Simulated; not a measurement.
# Pd3B, PBE: a self-consistent calculation at fixed positions

Program: an electronic-structure code (development build), plane waves with its own PAW datasets. The cell is a crystal's, with a point defect. It was generated, and needn't be a real material.

## Input

Lengths are in Å, energies in eV and positions fractional. Keys for the starting density, mixing and convergence are left out.

```yaml
crystal:
  lattice:
    - [4.199442, 0.042768, 0.01112]
    - [0.042768, 4.156139, 0.046772]
    - [0.01112, 0.046772, 4.126794]
  atoms:
    - { symbol: Pd, position: [0.989718, 0.50445, 0.512083] }
    - { symbol: Pd, position: [0.501228, 0.994072, 0.494862] }
    - { symbol: Pd, position: [0.509903, 0.493472, 0.990698] }
    - { symbol: B, position: [0.495812, 0.492672, 0.49019] }
kpoints:
  mp_grid: { grid: [4, 4, 4], shift: [0.5, 0.0, 0.0] }
magnetization:
  spin_polarized: false
scf:
  occupations: { method: fermi_dirac }
  lower_state_search: "off"
hamiltonian:
  pseudopotentials: { kind: paw }
  xc: pbe
basis:
  ecutwfc: 420
```

## Result

- Free energy: -21073.8650 eV per cell, -5268.4662 eV per atom (its zero depends on the PAW datasets)
- Energy extrapolated to zero smearing: -21073.8127 eV per cell
- Valence electrons: 57
- k-points at the start of the run: 32
- Spin: not polarised

Electrons near each atom are the smooth valence density's integral over a sphere (radii in Å: Pd 1.40, B 1.15). The spheres may overlap, only waves up to 11 Å⁻¹ are summed, and the values aren't ionic charges.

| Atom | Electrons |
|---|---|
| Pd 1 | 17.31 |
| Pd 2 | 17.34 |
| Pd 3 | 17.36 |
| B 4 | 3.36 |

Long-wave Fourier components of the smooth valence density, as its integral over the cell times exp(-iG·r), in electrons:

| h k l | d, Å | Re | Im |
|---|---|---|---|
| 1 0 0 | 4.199 | -16.1 | 1.86 |
| 0 1 0 | 4.155 | -16.0 | 0.25 |
| 0 0 1 | 4.126 | -15.9 | 1.32 |
| 1 1 0 | 2.984 | -10.2 | -0.93 |
| 0 1 1 | 2.961 | -10.1 | -2.98 |
| 1 0 1 | 2.950 | -10.1 | 0.54 |
| 1 0 -1 | 2.936 | -9.90 | -0.73 |
| 1 -1 0 | 2.924 | -10.1 | -1.74 |
| 0 1 -1 | 2.895 | -9.99 | 0.66 |
| 1 1 1 | 2.441 | 27.8 | 0.47 |
| 1 -1 -1 | 2.400 | 27.0 | -0.59 |
| 1 1 -1 | 2.396 | 27.2 | 0.28 |
| 1 -1 1 | 2.372 | 27.0 | -0.40 |
| 2 0 0 | 2.099 | 24.3 | -0.04 |

This state isn't known to be the ground state.
